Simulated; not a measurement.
# Ba2CuWCl6, a composed functional: a self-consistent calculation at fixed positions

Program: an electronic-structure code (development build), plane waves with its own PAW datasets. The cell is a known structure type with other elements put in, then strained and with its atoms displaced. It was generated, and needn't be a real material.

## Input

Lengths are in Å, energies in eV and positions fractional. Keys for the starting density, mixing and convergence are left out.

```yaml
crystal:
  lattice:
    - [-0.005509, 6.711694, 0.08351]
    - [6.683509, -0.005509, 0.055606]
    - [3.295846, 3.288284, -5.20344]
  atoms:
    - { symbol: Ba, position: [0.748337, 0.255391, 0.504048] }
    - { symbol: Ba, position: [0.249943, 0.750812, 0.497424] }
    - { symbol: Cu, position: [0.007191, 0.993804, 0.018013] }
    - { symbol: W, position: [0.505085, 0.508985, 0.978358] }
    - { symbol: Cl, position: [0.223464, 0.269084, 0.004434] }
    - { symbol: Cl, position: [0.281225, 0.757136, 0.999727] }
    - { symbol: Cl, position: [0.770456, 0.726202, 0.996532] }
    - { symbol: Cl, position: [0.734475, 0.238148, 0.004093] }
    - { symbol: Cl, position: [0.281881, 0.283176, 0.445752] }
    - { symbol: Cl, position: [0.721523, 0.723084, 0.547903] }
kpoints:
  mp_grid: { grid: [3, 3, 4], shift: [0.5, 0.5, 0.0] }
magnetization:
  spin_polarized: false
scf:
  occupations: { method: fermi_dirac }
  lower_state_search: "off"
hamiltonian:
  pseudopotentials: { kind: paw }
  xc: { exchange: pbe, correlation: lda }
basis:
  ecutwfc: 420
```

## Result

- Free energy: -35751.2993 eV per cell, -3575.1299 eV per atom (its zero depends on the PAW datasets)
- Energy extrapolated to zero smearing: -35751.1856 eV per cell
- Valence electrons: 95
- k-points at the start of the run: 19
- Spin: not polarised

Electrons near each atom are the smooth valence density's integral over a sphere (radii in Å: Ba 1.40, Cu 1.40, W 1.40, Cl 1.28). The spheres may overlap, only waves up to 11 Å⁻¹ are summed, and the values aren't ionic charges.

| Atom | Electrons |
|---|---|
| Ba 1 | 7.32 |
| Ba 2 | 7.32 |
| Cu 3 | 18.41 |
| W 4 | 12.98 |
| Cl 5 | 6.42 |
| Cl 6 | 6.48 |
| Cl 7 | 6.39 |
| Cl 8 | 6.40 |
| Cl 9 | 6.34 |
| Cl 10 | 6.44 |

Long-wave Fourier components of the smooth valence density, as its integral over the cell times exp(-iG·r), in electrons:

| h k l | d, Å | Re | Im |
|---|---|---|---|
| 1 0 0 | 5.725 | 3.64 | -0.27 |
| 0 1 0 | 5.687 | 2.66 | 1.35 |
| 0 1 1 | 5.603 | 3.59 | -2.23 |
| 1 0 1 | 5.598 | 3.95 | -3.82 |
| 0 0 1 | 5.271 | 27.0 | -0.74 |
| 1 -1 0 | 4.740 | 25.7 | -0.64 |
| 1 1 1 | 4.731 | 25.8 | -2.20 |
| 1 1 0 | 3.573 | 25.1 | -1.37 |
| 1 -1 -1 | 3.535 | 24.5 | 0.31 |
| 1 -1 1 | 3.514 | 24.1 | -1.02 |
| 1 1 2 | 3.471 | 23.7 | -2.97 |
| 2 0 1 | 3.355 | 24.0 | -1.85 |
| 0 2 1 | 3.341 | 23.9 | -1.21 |
| 1 0 -1 | 3.145 | 11.1 | 2.31 |

This state isn't known to be the ground state.
